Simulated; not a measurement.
# O2CLi2, a composed functional: a self-consistent calculation at fixed positions

Program: an electronic-structure code (development build), plane waves with its own PAW datasets. The cell is a known structure type with other elements put in, at an estimated volume. It was generated, and needn't be a real material.

## Input

Lengths are in Å, energies in eV and positions fractional. Keys for the starting density, mixing and convergence are left out.

```yaml
crystal:
  lattice:
    - [0.0, 3.705259, 0.0]
    - [3.705259, 0.0, 0.0]
    - [1.85263, 1.85263, -4.355463]
  atoms:
    - { symbol: O, position: [0.1419, 0.1419, 0.7162] }
    - { symbol: O, position: [0.8581, 0.8581, 0.2838] }
    - { symbol: C, position: [0.0, 0.0, 0.0] }
    - { symbol: Li, position: [0.75, 0.25, 0.5] }
    - { symbol: Li, position: [0.25, 0.75, 0.5] }
kpoints:
  mp_grid: { grid: [5, 5, 4], shift: [0.0, 0.0, 0.0] }
magnetization:
  spin_polarized: false
scf:
  occupations: { method: fermi_dirac }
  lower_state_search: "off"
hamiltonian:
  pseudopotentials: { kind: paw }
  xc: { exchange: rpbe, correlation: lda }
basis:
  ecutwfc: 420
```

## Result

- Free energy: -1824.9663 eV per cell, -364.9933 eV per atom (its zero depends on the PAW datasets)
- Energy extrapolated to zero smearing: -1824.9082 eV per cell
- Valence electrons: 22
- k-points at the start of the run: 33
- Spin: not polarised

Electrons near each atom are the smooth valence density's integral over a sphere (radii in Å: O 0.95, C 1.06, Li 1.40). The spheres may overlap, only waves up to 11 Å⁻¹ are summed, and the values aren't ionic charges.

| Atom | Electrons |
|---|---|
| O 1 | 6.04 |
| O 2 | 6.04 |
| C 3 | 5.41 |
| Li 4 | 3.06 |
| Li 5 | 3.06 |

Long-wave Fourier components of the smooth valence density, as its integral over the cell times exp(-iG·r), in electrons:

| h k l | d, Å | Re | Im |
|---|---|---|---|
| 0 0 1 | 4.356 | -3.54 | 0.00 |
| 0 1 0 | 3.410 | 8.35 | 0.00 |
| 0 1 1 | 3.410 | 8.35 | 0.00 |
| 1 0 0 | 3.410 | 8.35 | 0.00 |
| 1 0 1 | 3.410 | 8.35 | 0.00 |
| 1 1 1 | 2.620 | 6.39 | 0.00 |
| 1 -1 0 | 2.620 | 6.39 | 0.00 |
| 0 1 2 | 2.285 | -5.10 | 0.00 |
| 0 1 -1 | 2.285 | -5.10 | 0.00 |
| 1 0 2 | 2.285 | -5.10 | 0.00 |
| 1 0 -1 | 2.285 | -5.10 | 0.00 |
| 1 1 2 | 2.245 | 3.06 | 0.00 |
| 1 1 0 | 2.245 | 3.06 | 0.00 |
| 1 -1 1 | 2.245 | 3.06 | 0.00 |

This state isn't known to be the ground state.
